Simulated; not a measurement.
# K2AlI5, Hartree-Fock: a self-consistent calculation at fixed positions

Program: an electronic-structure code (development build), plane waves with its own PAW datasets. The cell is a known structure type with other elements put in, then strained and with its atoms displaced. It was generated, and needn't be a real material.

## Input

Lengths are in Å, energies in eV and positions fractional. Keys for the starting density, mixing and convergence are left out.

```yaml
crystal:
  lattice:
    - [7.827312, -0.146397, 0.035894]
    - [-0.146397, 7.963457, -0.026246]
    - [0.022259, -0.016276, 4.842272]
  atoms:
    - { symbol: K, position: [0.996642, 0.485794, 0.490638] }
    - { symbol: K, position: [0.489438, 0.016464, 0.488153] }
    - { symbol: Al, position: [0.013323, 0.980252, 0.002168] }
    - { symbol: I, position: [0.997991, 0.977245, 0.526493] }
    - { symbol: I, position: [0.238248, 0.206498, 0.987415] }
    - { symbol: I, position: [0.770618, 0.215844, 0.968819] }
    - { symbol: I, position: [0.765412, 0.801668, 0.010498] }
    - { symbol: I, position: [0.177673, 0.772293, 0.996172] }
kpoints:
  mp_grid: { grid: [1, 1, 2], shift: [0, 0, 0] }
magnetization:
  spin_polarized: false
scf:
  occupations: { method: fermi_dirac, width: 0.1177 }
hamiltonian:
  pseudopotentials: { kind: paw }
  xc: hf
basis:
  ecutwfc: 420
```

## Result

The hybrid ran on the mesh above. Its free energy and density were then corrected to a 3×3×4 mesh, by adding the change that a PBE run showed between the two meshes.

- Free energy: -40825.2661 eV per cell, -5103.1583 eV per atom (its zero depends on the PAW datasets)
- Valence electrons: 106
- k-points at the start of the run: 2
- Spin: not polarised

Electrons near each atom are the smooth valence density's integral over a sphere (radii in Å: K 1.40, Al 1.40, I 1.40). The spheres may overlap, only waves up to 11 Å⁻¹ are summed, and the values aren't ionic charges.

| Atom | Electrons |
|---|---|
| K 1 | 7.79 |
| K 2 | 7.80 |
| Al 3 | 3.33 |
| I 4 | 15.52 |
| I 5 | 15.27 |
| I 6 | 15.23 |
| I 7 | 15.34 |
| I 8 | 15.46 |

Long-wave Fourier components of the smooth valence density, as its integral over the cell times exp(-iG·r), in electrons:

| h k l | d, Å | Re | Im |
|---|---|---|---|
| 0 1 0 | 7.959 | 32.4 | 0.90 |
| 1 0 0 | 7.823 | 29.3 | 1.18 |
| 1 -1 0 | 5.686 | 4.32 | -5.85 |
| 1 1 0 | 5.479 | 2.88 | 8.35 |
| 0 0 1 | 4.842 | 28.9 | 4.49 |
| 0 1 -1 | 4.149 | -2.92 | -2.78 |
| 1 0 1 | 4.134 | -2.50 | 3.66 |
| 0 1 1 | 4.125 | 4.05 | 2.35 |
| 1 0 -1 | 4.101 | -1.71 | -1.65 |
| 0 2 0 | 3.980 | -18.9 | 2.93 |
| 2 0 0 | 3.912 | -18.4 | -4.84 |
| 1 -1 1 | 3.707 | 3.09 | -0.02 |
| 1 -1 -1 | 3.666 | 3.17 | -0.96 |
| 1 1 1 | 3.632 | 1.90 | 9.12 |

This state isn't known to be the ground state.
